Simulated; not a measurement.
# F6TiK2, PBE: a self-consistent calculation at fixed positions

Program: an electronic-structure code (development build), plane waves with its own PAW datasets. The cell matches entry 2310962 of the Crystallography Open Database, at 1.004 times its volume per atom.

## Input

Lengths are in Å, energies in eV and positions fractional. Keys for the starting density, mixing and convergence are left out.

```yaml
crystal:
  lattice:
    - [5.723162, 0.0, 0.0]
    - [-2.861581, 4.956409, 0.0]
    - [0.0, 0.0, 4.66265]
  atoms:
    - { symbol: F, position: [0.156, 0.844, 0.244] }
    - { symbol: F, position: [0.156, 0.312, 0.244] }
    - { symbol: F, position: [0.688, 0.844, 0.244] }
    - { symbol: F, position: [0.844, 0.156, 0.756] }
    - { symbol: F, position: [0.312, 0.156, 0.756] }
    - { symbol: F, position: [0.844, 0.688, 0.756] }
    - { symbol: Ti, position: [0.0, 0.0, 0.0] }
    - { symbol: K, position: [0.3333, 0.6667, 0.7] }
    - { symbol: K, position: [0.6667, 0.3333, 0.3] }
kpoints:
  mp_grid: { grid: [4, 4, 4], shift: [0.0, 0.0, 0.5] }
magnetization:
  spin_polarized: false
scf:
  occupations: { method: gaussian, width: 0.2531 }
  lower_state_search: "off"
hamiltonian:
  pseudopotentials: { kind: paw }
  xc: pbe
total_charge: -2
basis:
  ecutwfc: 420
```

## Result

- Free energy: -10421.3500 eV per cell, -1157.9278 eV per atom (its zero depends on the PAW datasets)
- Energy extrapolated to zero smearing: -10421.1720 eV per cell
- Valence electrons: 74
- k-points at the start of the run: 20
- Spin: not polarised

Electrons near each atom are the smooth valence density's integral over a sphere (radii in Å: F 0.96, Ti 1.40, K 1.40). The spheres may overlap, only waves up to 11 Å⁻¹ are summed, and the values aren't ionic charges.

| Atom | Electrons |
|---|---|
| F 1 | 6.77 |
| F 2 | 6.77 |
| F 3 | 6.77 |
| F 4 | 6.77 |
| F 5 | 6.77 |
| F 6 | 6.77 |
| Ti 7 | 12.47 |
| K 8 | 7.90 |
| K 9 | 7.90 |

Long-wave Fourier components of the smooth valence density, as its integral over the cell times exp(-iG·r), in electrons:

| h k l | d, Å | Re | Im |
|---|---|---|---|
| 0 1 0 | 4.956 | 12.3 | 0.00 |
| 1 0 0 | 4.956 | 12.3 | 0.00 |
| 1 -1 0 | 4.956 | 12.3 | 0.00 |
| 0 0 1 | 4.663 | 6.72 | 0.00 |
| 0 1 1 | 3.396 | 9.55 | 0.00 |
| 0 1 -1 | 3.396 | 10.6 | 0.00 |
| 1 0 1 | 3.396 | 10.6 | 0.00 |
| 1 0 -1 | 3.396 | 9.55 | 0.00 |
| 1 -1 1 | 3.396 | 9.56 | 0.00 |
| 1 -1 -1 | 3.396 | 10.6 | 0.00 |
| 1 1 0 | 2.862 | 6.39 | 0.00 |
| 1 -2 0 | 2.862 | 6.39 | 0.00 |
| 2 -1 0 | 2.862 | 6.39 | 0.00 |
| 0 2 0 | 2.478 | -12.3 | 0.00 |

This state isn't known to be the ground state.
